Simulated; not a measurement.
# Cd2Ba4, PBE: a self-consistent calculation at fixed positions

Program: an electronic-structure code (development build), plane waves with its own PAW datasets. The cell is a known structure type with other elements put in, then strained and with its atoms displaced. It was generated, and needn't be a real material.

## Input

Lengths are in Å, energies in eV and positions fractional. Keys for the starting density, mixing and convergence are left out.

```yaml
crystal:
  lattice:
    - [4.182313, 0.003988, -0.00699]
    - [-2.087703, 3.609926, 0.006432]
    - [-0.022535, 0.010933, 13.438828]
  atoms:
    - { symbol: Cd, position: [0.319068, 0.659486, 0.997538] }
    - { symbol: Cd, position: [0.641775, 0.311876, 0.495414] }
    - { symbol: Ba, position: [0.328436, 0.668616, 0.374896] }
    - { symbol: Ba, position: [0.67449, 0.334171, 0.875702] }
    - { symbol: Ba, position: [0.998625, 0.989824, 0.620403] }
    - { symbol: Ba, position: [0.005229, 0.002237, 0.123825] }
kpoints:
  mp_grid: { grid: [5, 5, 2], shift: [0.0, 0.5, 0.0] }
magnetization:
  spin_polarized: false
scf:
  occupations: { method: fermi_dirac }
  lower_state_search: "off"
hamiltonian:
  pseudopotentials: { kind: paw }
  xc: pbe
basis:
  ecutwfc: 420
```

## Result

- Free energy: -40302.4238 eV per cell, -6717.0706 eV per atom (its zero depends on the PAW datasets)
- Energy extrapolated to zero smearing: -40302.2962 eV per cell
- Valence electrons: 80
- k-points at the start of the run: 26
- Spin: not polarised

Electrons near each atom are the smooth valence density's integral over a sphere (radii in Å: Cd 1.40, Ba 1.40). The spheres may overlap, only waves up to 11 Å⁻¹ are summed, and the values aren't ionic charges.

| Atom | Electrons |
|---|---|
| Cd 1 | 19.11 |
| Cd 2 | 19.12 |
| Ba 3 | 7.53 |
| Ba 4 | 7.52 |
| Ba 5 | 7.52 |
| Ba 6 | 7.51 |

Long-wave Fourier components of the smooth valence density, as its integral over the cell times exp(-iG·r), in electrons:

| h k l | d, Å | Re | Im |
|---|---|---|---|
| 0 0 1 | 13.439 | -0.10 | -0.44 |
| 0 0 2 | 6.719 | 37.3 | 1.64 |
| 0 0 3 | 4.480 | -0.17 | -0.34 |
| 1 0 0 | 3.623 | -10.9 | -2.04 |
| 1 -1 0 | 3.616 | -11.1 | -0.84 |
| 0 1 0 | 3.612 | -9.22 | -0.98 |
| 1 0 -1 | 3.499 | 8.08 | -19.7 |
| 1 0 1 | 3.496 | -1.94 | -19.3 |
| 1 -1 -1 | 3.495 | -5.62 | 20.2 |
| 0 1 1 | 3.490 | 2.01 | 20.4 |
| 1 -1 1 | 3.489 | 3.77 | 20.3 |
| 0 1 -1 | 3.487 | -6.95 | 20.5 |
| 0 0 4 | 3.360 | 12.3 | 2.05 |
| 1 0 -2 | 3.191 | -14.0 | 10.0 |

This state isn't known to be the ground state.
